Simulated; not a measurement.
# Zn4O8, PBE: a self-consistent calculation at fixed positions

Program: an electronic-structure code (development build), plane waves with its own PAW datasets. The cell is a slab in vacuum. It was generated, and needn't be a real material.

## Input

Lengths are in Å, energies in eV and positions fractional. Keys for the starting density, mixing and convergence are left out.

```yaml
crystal:
  lattice:
    - [4.97478, 0.0, 0.0]
    - [0.063074, -3.071508, 0.0]
    - [0.0, 0.0, 17.567418]
  atoms:
    - { symbol: Zn, position: [0.112711, 0.273962, 0.503352] }
    - { symbol: Zn, position: [0.933841, 0.770834, 0.353424] }
    - { symbol: Zn, position: [0.589065, 0.743512, 0.086706] }
    - { symbol: Zn, position: [0.42125, 0.265423, 0.240307] }
    - { symbol: O, position: [0.125562, 0.271918, 0.303446] }
    - { symbol: O, position: [0.895508, 0.741934, 0.024597] }
    - { symbol: O, position: [0.625562, 0.768307, 0.288004] }
    - { symbol: O, position: [0.391928, 0.252399, 0.041499] }
    - { symbol: O, position: [0.796417, 0.275794, 0.420746] }
    - { symbol: O, position: [0.256002, 0.767323, 0.435831] }
    - { symbol: O, position: [0.288036, 0.749518, 0.172138] }
    - { symbol: O, position: [0.731876, 0.270026, 0.157505] }
kpoints:
  mp_grid: { grid: [4, 6, 1], shift: [0.5, 0.0, 0.0] }
magnetization:
  spin_polarized: false
scf:
  occupations: { method: fermi_dirac }
  lower_state_search: "off"
hamiltonian:
  pseudopotentials: { kind: paw }
  xc: pbe
basis:
  ecutwfc: 420
```

## Result

- Free energy: -17793.7536 eV per cell, -1482.8128 eV per atom (its zero depends on the PAW datasets)
- Energy extrapolated to zero smearing: -17793.4356 eV per cell
- Valence electrons: 96
- k-points at the start of the run: 12
- Spin: not polarised

Electrons near each atom are the smooth valence density's integral over a sphere (radii in Å: Zn 1.40, O 0.95). The spheres may overlap, only waves up to 11 Å⁻¹ are summed, and the values aren't ionic charges.

| Atom | Electrons |
|---|---|
| Zn 1 | 11.14 |
| Zn 2 | 11.87 |
| Zn 3 | 11.95 |
| Zn 4 | 12.00 |
| O 5 | 5.55 |
| O 6 | 5.23 |
| O 7 | 5.51 |
| O 8 | 5.33 |
| O 9 | 5.44 |
| O 10 | 5.43 |
| O 11 | 5.40 |
| O 12 | 5.37 |

Long-wave Fourier components of the smooth valence density, as its integral over the cell times exp(-iG·r), in electrons:

| h k l | d, Å | Re | Im |
|---|---|---|---|
| 0 0 1 | 17.567 | -4.43 | -56.4 |
| 0 0 2 | 8.784 | 4.83 | -0.12 |
| 0 0 3 | 5.856 | 0.44 | -13.9 |
| 1 0 0 | 4.974 | -0.96 | -2.19 |
| 1 0 1 | 4.786 | -21.8 | 17.0 |
| 1 0 -1 | 4.786 | -24.4 | 2.05 |
| 0 0 4 | 4.392 | 8.53 | -9.42 |
| 1 0 2 | 4.328 | 12.0 | 19.7 |
| 1 0 -2 | 4.328 | 12.0 | -21.3 |
| 1 0 3 | 3.791 | 16.5 | 7.17 |
| 1 0 -3 | 3.791 | -4.87 | 15.1 |
| 0 0 5 | 3.514 | -8.18 | -10.4 |
| 1 0 4 | 3.292 | 2.94 | -16.7 |
| 1 0 -4 | 3.292 | -9.19 | -16.0 |

This state isn't known to be the ground state.
